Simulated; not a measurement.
# Zn6Ti2, LDA: a self-consistent calculation at fixed positions

Program: an electronic-structure code (development build), plane waves with its own PAW datasets. The cell is disordered. It was generated, and needn't be a real material.

## Input

Lengths are in Å, energies in eV and positions fractional. Keys for the starting density, mixing and convergence are left out.

```yaml
crystal:
  lattice:
    - [6.142584, 0.378807, -0.314003]
    - [0.440829, 4.186356, 0.891654]
    - [-0.564084, 0.341873, 5.545321]
  atoms:
    - { symbol: Zn, position: [0.218889, 0.134643, 0.891087] }
    - { symbol: Zn, position: [0.506642, 0.587927, 0.256455] }
    - { symbol: Zn, position: [0.446725, 0.53746, 0.769184] }
    - { symbol: Zn, position: [0.980135, 0.772201, 0.790631] }
    - { symbol: Zn, position: [0.613959, 0.94736, 0.892016] }
    - { symbol: Zn, position: [0.642171, 0.992904, 0.452104] }
    - { symbol: Ti, position: [0.863384, 0.273005, 0.101523], spin: 1.0 }
    - { symbol: Ti, position: [0.104481, 0.608693, 0.39421], spin: -1.0 }
kpoints:
  mp_grid: { grid: [3, 5, 4], shift: [0.0, 0.0, 0.0] }
magnetization:
  spin_polarized: true
scf:
  occupations: { method: fermi_dirac }
hamiltonian:
  pseudopotentials: { kind: paw }
  xc: lda
basis:
  ecutwfc: 420
```

## Result

- Free energy: -24375.4055 eV per cell, -3046.9257 eV per atom (its zero depends on the PAW datasets)
- Energy extrapolated to zero smearing: -24375.2910 eV per cell
- Valence electrons: 96
- k-points at the start of the run: 31
- Spin: collinear
- Total spin moment of the cell: about -1.2 μB

Electrons near each atom are the smooth valence density's integral over a sphere (radii in Å: Zn 1.40, Ti 1.40). The spheres may overlap, only waves up to 11 Å⁻¹ are summed, and the values aren't ionic charges. The spin moments are the program's own, from other spheres that don't overlap.

| Atom | Electrons | Spin moment, μB |
|---|---|---|
| Zn 1 | 11.41 | 0.00 |
| Zn 2 | 11.44 | 0.00 |
| Zn 3 | 11.50 | 0.00 |
| Zn 4 | 11.48 | 0.00 |
| Zn 5 | 11.74 | 0.00 |
| Zn 6 | 11.40 | 0.00 |
| Ti 7 | 10.85 | -0.31 |
| Ti 8 | 10.65 | -0.57 |

Long-wave Fourier components of the smooth valence density, as its integral over the cell times exp(-iG·r), in electrons:

| h k l | d, Å | Re | Im |
|---|---|---|---|
| 1 0 0 | 5.975 | -8.14 | 4.69 |
| 0 0 1 | 5.296 | 9.97 | 8.18 |
| 1 0 -1 | 4.413 | -5.06 | -0.39 |
| 0 1 0 | 4.079 | 0.83 | 10.1 |
| 0 1 1 | 3.793 | 1.22 | -0.38 |
| 1 1 0 | 3.729 | 0.35 | 10.0 |
| 1 0 1 | 3.628 | 9.35 | 0.44 |
| 1 1 1 | 3.269 | -7.62 | -24.4 |
| 1 -1 -1 | 3.140 | -0.78 | -16.3 |
| 1 -1 0 | 3.096 | 1.30 | 14.3 |
| 2 0 0 | 2.987 | 15.5 | -13.0 |
| 1 1 -1 | 2.869 | 9.30 | -9.13 |
| 0 1 -1 | 2.863 | 9.99 | -19.9 |
| 2 0 -1 | 2.850 | 0.01 | 8.92 |

This state isn't known to be the ground state.
